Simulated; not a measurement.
# SeTm, a composed functional: a self-consistent calculation at fixed positions

Program: an electronic-structure code (development build), plane waves with its own PAW datasets. The cell is strained, with displaced atoms. It was generated, and needn't be a real material.

## Input

Lengths are in Å, energies in eV and positions fractional. Keys for the starting density, mixing and convergence are left out.

```yaml
crystal:
  lattice:
    - [-0.006672, 2.850084, 2.849163]
    - [2.851182, -0.012171, 2.854662]
    - [2.851768, 2.85617, -0.012758]
  atoms:
    - { symbol: Se, position: [0.031672, 0.000828, 0.982794] }
    - { symbol: Tm, position: [0.511523, 0.489991, 0.476557] }
kpoints:
  mp_grid: { grid: [6, 5, 5], shift: [0.5, 0.0, 0.0] }
magnetization:
  spin_polarized: false
scf:
  occupations: { method: fermi_dirac }
  lower_state_search: "off"
hamiltonian:
  pseudopotentials: { kind: paw }
  xc: { exchange: rpw86, correlation: pbe }
basis:
  ecutwfc: 420
```

## Result

- Free energy: -18486.0399 eV per cell, -9243.0199 eV per atom (its zero depends on the PAW datasets)
- Energy extrapolated to zero smearing: -18485.8641 eV per cell
- Valence electrons: 39
- k-points at the start of the run: 75
- Spin: not polarised

Electrons near each atom are the smooth valence density's integral over a sphere (radii in Å: Se 1.40, Tm 1.40). The spheres may overlap, only waves up to 11 Å⁻¹ are summed, and the values aren't ionic charges.

| Atom | Electrons |
|---|---|
| Se 1 | 15.22 |
| Tm 2 | 20.93 |

Long-wave Fourier components of the smooth valence density, as the integral over the cell of the density times exp(-iG·r), in electrons:

| h k l | d, Å | Re | Im |
|---|---|---|---|
| 0 0 1 | 3.307 | -4.91 | -1.19 |
| 0 1 0 | 3.306 | -4.99 | -1.11 |
| 1 0 0 | 3.298 | -5.20 | -1.10 |
| 1 1 1 | 3.287 | -4.91 | -3.41 |
| 1 0 1 | 2.859 | 25.9 | 0.18 |
| 1 1 0 | 2.858 | 25.8 | -2.30 |
| 0 1 1 | 2.855 | 25.6 | 4.29 |
| 0 1 -1 | 2.028 | 19.6 | -1.89 |
| 1 0 -1 | 2.022 | 19.0 | -4.94 |
| 1 -1 0 | 2.022 | 19.4 | -3.10 |
| 1 1 2 | 2.018 | 19.1 | 3.40 |
| 1 2 1 | 2.017 | 19.3 | 1.55 |
| 2 1 1 | 2.015 | 19.2 | -1.51 |
| 1 -1 1 | 1.728 | -3.36 | -0.68 |

This state isn't known to be the ground state. Spin polarisation was switched off, and a magnetic state may lie much lower.
